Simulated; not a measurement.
# Nb2Fe2Au2O2TlAlF4, PBE: a self-consistent calculation at fixed positions

Program: an electronic-structure code (development build), plane waves with its own PAW datasets. The cell is a stack of two films. It was generated, and needn't be a real material.

## Input

Lengths are in Å, energies in eV and positions fractional. Keys for the starting density, mixing and convergence are left out.

```yaml
crystal:
  lattice:
    - [3.788981, -0.05268, 0.003196]
    - [0.07261, -5.065331, -0.022308]
    - [0.009507, 0.048141, 10.727481]
  atoms:
    - { symbol: Nb, position: [0.854159, 0.446865, 0.296456], spin: 1.0 }
    - { symbol: Nb, position: [0.347686, 0.948351, 0.147575], spin: 1.0 }
    - { symbol: Fe, position: [0.847398, 0.951126, 0.48928], spin: 4.0 }
    - { symbol: Fe, position: [0.353893, 0.447904, 0.489606], spin: 4.0 }
    - { symbol: Au, position: [0.851361, 0.451853, 0.040229] }
    - { symbol: Au, position: [0.343474, 0.961074, 0.415068] }
    - { symbol: O, position: [0.8488, 0.955194, 0.223748] }
    - { symbol: O, position: [0.347355, 0.455495, 0.222839] }
    - { symbol: Tl, position: [0.404016, 0.34576, 0.881943] }
    - { symbol: Al, position: [0.932737, 0.849126, 0.664709] }
    - { symbol: F, position: [0.411784, 0.843787, 0.669061] }
    - { symbol: F, position: [0.937563, 0.850894, 0.882778] }
    - { symbol: F, position: [0.940676, 0.116689, 0.671183] }
    - { symbol: F, position: [0.925772, 0.580388, 0.66757] }
kpoints:
  mp_grid: { grid: [5, 4, 2], shift: [0.0, 0.5, 0.0] }
magnetization:
  spin_polarized: true
scf:
  occupations: { method: fermi_dirac }
hamiltonian:
  pseudopotentials: { kind: paw }
  xc: pbe
basis:
  ecutwfc: 420
```

## Result

- Free energy: -60701.4930 eV per cell, -4335.8209 eV per atom (its zero depends on the PAW datasets)
- Energy extrapolated to zero smearing: -60701.3472 eV per cell
- Valence electrons: 152
- k-points at the start of the run: 20
- Spin: collinear
- Total spin moment of the cell: about 2.9 μB

Electrons near each atom are the smooth valence density's integral over a sphere (radii in Å: Nb 1.40, Fe 1.40, Au 1.40, O 0.95, Tl 1.40, Al 1.40, F 0.96). The spheres may overlap, only waves up to 11 Å⁻¹ are summed, and the values aren't ionic charges. The spin moments are the program's own, from other spheres that don't overlap.

| Atom | Electrons | Spin moment, μB |
|---|---|---|
| Nb 1 | 11.26 | -0.26 |
| Nb 2 | 11.16 | -0.77 |
| Fe 3 | 17.11 | 1.92 |
| Fe 4 | 15.18 | 2.91 |
| Au 5 | 17.97 | -0.01 |
| Au 6 | 18.59 | 0.15 |
| O 7 | 5.65 | 0.01 |
| O 8 | 5.66 | 0.01 |
| Tl 9 | 11.33 | -0.01 |
| Al 10 | 9.33 | 0.00 |
| F 11 | 6.80 | 0.00 |
| F 12 | 6.62 | -0.03 |
| F 13 | 6.95 | 0.03 |
| F 14 | 6.95 | 0.01 |

Long-wave Fourier components of the smooth valence density, as its integral over the cell times exp(-iG·r), in electrons:

| h k l | d, Å | Re | Im |
|---|---|---|---|
| 0 0 1 | 10.727 | -20.4 | -15.7 |
| 0 0 2 | 5.364 | 18.8 | 1.23 |
| 0 1 0 | 5.064 | 2.14 | 1.19 |
| 0 1 -1 | 4.595 | -19.4 | -8.93 |
| 0 1 1 | 4.563 | -24.4 | -9.81 |
| 1 0 0 | 3.788 | 6.07 | -0.44 |
| 0 1 -2 | 3.699 | -7.66 | -5.73 |
| 0 1 2 | 3.666 | 2.66 | -0.36 |
| 0 0 3 | 3.576 | -10.3 | -6.54 |
| 1 0 1 | 3.574 | 3.83 | 16.9 |
| 1 0 -1 | 3.570 | 8.53 | 5.41 |
| 1 0 2 | 3.097 | 5.66 | -8.95 |
| 1 0 -2 | 3.091 | -11.1 | 9.04 |
| 1 1 0 | 3.075 | -1.03 | 0.51 |

This state isn't known to be the ground state.
